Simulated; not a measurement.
# Si4Al4K2, r2SCANh: a self-consistent calculation at fixed positions

Program: an electronic-structure code (development build), plane waves with its own PAW datasets. The cell is a known structure type with other elements put in, then strained and with its atoms displaced. It was generated, and needn't be a real material.

## Input

Lengths are in Å, energies in eV and positions fractional. Keys for the starting density, mixing and convergence are left out.

```yaml
crystal:
  lattice:
    - [0.058878, 4.310146, 0.038989]
    - [4.406558, 0.060165, 0.043565]
    - [2.124532, 2.086215, -10.907644]
  atoms:
    - { symbol: Si, position: [0.582089, 0.415085, 0.286427] }
    - { symbol: Si, position: [0.354272, 0.651642, 0.704296] }
    - { symbol: Al, position: [0.964533, 0.710724, 0.573426] }
    - { symbol: Al, position: [0.975488, 0.245041, 0.426392] }
    - { symbol: Al, position: [0.509125, 0.234183, 0.582459] }
    - { symbol: Al, position: [0.532328, 0.758855, 0.441591] }
    - { symbol: K, position: [0.109848, 0.948282, 0.142653] }
    - { symbol: K, position: [0.912733, 0.115126, 0.822702] }
    - { symbol: Si, position: [0.716775, 0.496478, 0.081546] }
    - { symbol: Si, position: [0.211179, 0.570304, 0.928505] }
kpoints:
  mp_grid: { grid: [3, 3, 1], shift: [0, 0, 0] }
magnetization:
  spin_polarized: false
scf:
  occupations: { method: gaussian, width: 0.0593 }
hamiltonian:
  pseudopotentials: { kind: paw }
  xc: r2scanh
basis:
  ecutwfc: 500
```

## Result

The hybrid ran on the mesh above. Its free energy and density were then corrected to a 4×4×2 mesh, by adding the change that an r2SCAN run showed between the two meshes.

- Free energy: -7798.6075 eV per cell, -779.8607 eV per atom (its zero depends on the PAW datasets)
- Valence electrons: 46
- k-points at the start of the run: 5
- Spin: not polarised

Electrons near each atom are the smooth valence density's integral over a sphere (radii in Å: Si 1.40, Al 1.40, K 1.40). The spheres may overlap, only waves up to 11 Å⁻¹ are summed, and the values aren't ionic charges.

| Atom | Electrons |
|---|---|
| Si 1 | 3.38 |
| Si 2 | 3.43 |
| Al 3 | 2.25 |
| Al 4 | 2.14 |
| Al 5 | 2.23 |
| Al 6 | 2.22 |
| K 7 | 7.95 |
| K 8 | 7.97 |
| Si 9 | 3.26 |
| Si 10 | 3.16 |

Long-wave Fourier components of the smooth valence density, as its integral over the cell times exp(-iG·r), in electrons:

| h k l | d, Å | Re | Im |
|---|---|---|---|
| 0 0 1 | 10.946 | 4.12 | 1.08 |
| 0 0 2 | 5.473 | -3.05 | -2.19 |
| 0 1 0 | 4.335 | 3.75 | -0.72 |
| 0 1 1 | 4.302 | 5.57 | 0.13 |
| 1 0 0 | 4.242 | 7.33 | -0.55 |
| 1 0 1 | 4.213 | 4.85 | 0.20 |
| 0 1 -1 | 3.804 | 0.98 | -0.37 |
| 1 0 -1 | 3.739 | 7.77 | -3.16 |
| 0 1 2 | 3.739 | 1.99 | 0.60 |
| 1 0 2 | 3.682 | -6.40 | -0.12 |
| 0 0 3 | 3.649 | -9.14 | -3.43 |
| 0 1 -2 | 3.136 | -8.11 | 3.45 |
| 1 1 1 | 3.123 | 2.65 | -0.86 |
| 1 0 -2 | 3.099 | 2.24 | -0.55 |

This state isn't known to be the ground state.
